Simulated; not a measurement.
# Ag6K2Te4, PBE: a self-consistent calculation at fixed positions

Program: an electronic-structure code (development build), plane waves with its own PAW datasets. The cell is disordered. It was generated, and needn't be a real material.

## Input

Lengths are in Å, energies in eV and positions fractional. Keys for the starting density, mixing and convergence are left out.

```yaml
crystal:
  lattice:
    - [7.472659, 0.972329, 1.305342]
    - [-0.54144, 7.266604, 0.954755]
    - [1.413077, -0.677483, 6.821426]
  atoms:
    - { symbol: Ag, position: [0.801914, 0.340783, 0.726952] }
    - { symbol: Ag, position: [0.730756, 0.638027, 0.046993] }
    - { symbol: Ag, position: [0.01159, 0.426226, 0.237089] }
    - { symbol: Ag, position: [0.901305, 0.059761, 0.001971] }
    - { symbol: K, position: [0.494587, 0.097021, 0.404357] }
    - { symbol: K, position: [0.171837, 0.716219, 0.693837] }
    - { symbol: Te, position: [0.303767, 0.083782, 0.916589] }
    - { symbol: Te, position: [0.048784, 0.065783, 0.434069] }
    - { symbol: Ag, position: [0.320269, 0.776836, 0.186002] }
    - { symbol: Ag, position: [0.697297, 0.924031, 0.739175] }
    - { symbol: Te, position: [0.401218, 0.450747, 0.932103] }
    - { symbol: Te, position: [0.643679, 0.615116, 0.497867] }
kpoints:
  mp_grid: { grid: [3, 3, 3], shift: [0.0, 0.5, 0.5] }
magnetization:
  spin_polarized: false
scf:
  occupations: { method: fermi_dirac, width: 0.0374 }
  lower_state_search: "off"
hamiltonian:
  pseudopotentials: { kind: paw }
  xc: pbe
basis:
  ecutwfc: 420
```

## Result

- Free energy: -76538.9248 eV per cell, -6378.2437 eV per atom (its zero depends on the PAW datasets)
- Energy extrapolated to zero smearing: -76538.9156 eV per cell
- Valence electrons: 196
- k-points at the start of the run: 14
- Spin: not polarised

Electrons near each atom are the smooth valence density's integral over a sphere (radii in Å: Ag 1.40, K 1.40, Te 1.40). The spheres may overlap, only waves up to 11 Å⁻¹ are summed, and the values aren't ionic charges.

| Atom | Electrons |
|---|---|
| Ag 1 | 17.91 |
| Ag 2 | 17.88 |
| Ag 3 | 17.86 |
| Ag 4 | 17.86 |
| K 5 | 7.84 |
| K 6 | 7.86 |
| Te 7 | 14.08 |
| Te 8 | 14.05 |
| Ag 9 | 17.93 |
| Ag 10 | 17.91 |
| Te 11 | 14.04 |
| Te 12 | 14.03 |

Long-wave Fourier components of the smooth valence density, as its integral over the cell times exp(-iG·r), in electrons:

| h k l | d, Å | Re | Im |
|---|---|---|---|
| 0 1 0 | 7.327 | 4.33 | 5.09 |
| 1 0 0 | 7.140 | 6.37 | 21.6 |
| 0 0 1 | 6.553 | 27.3 | 5.82 |
| 1 0 1 | 5.987 | -30.6 | -21.0 |
| 1 1 0 | 5.317 | 7.92 | -36.8 |
| 1 -1 0 | 4.932 | 7.52 | 13.7 |
| 0 1 -1 | 4.912 | -13.0 | -10.8 |
| 0 1 1 | 4.857 | 9.66 | 12.8 |
| 1 1 1 | 4.761 | -20.3 | 14.1 |
| 1 -1 1 | 4.521 | 14.1 | 13.1 |
| 1 0 -1 | 4.155 | 23.4 | 7.80 |
| 2 0 1 | 3.734 | -20.5 | 9.91 |
| 1 1 -1 | 3.696 | 21.5 | 0.44 |
| 0 2 0 | 3.664 | 25.3 | -13.1 |

This state isn't known to be the ground state.
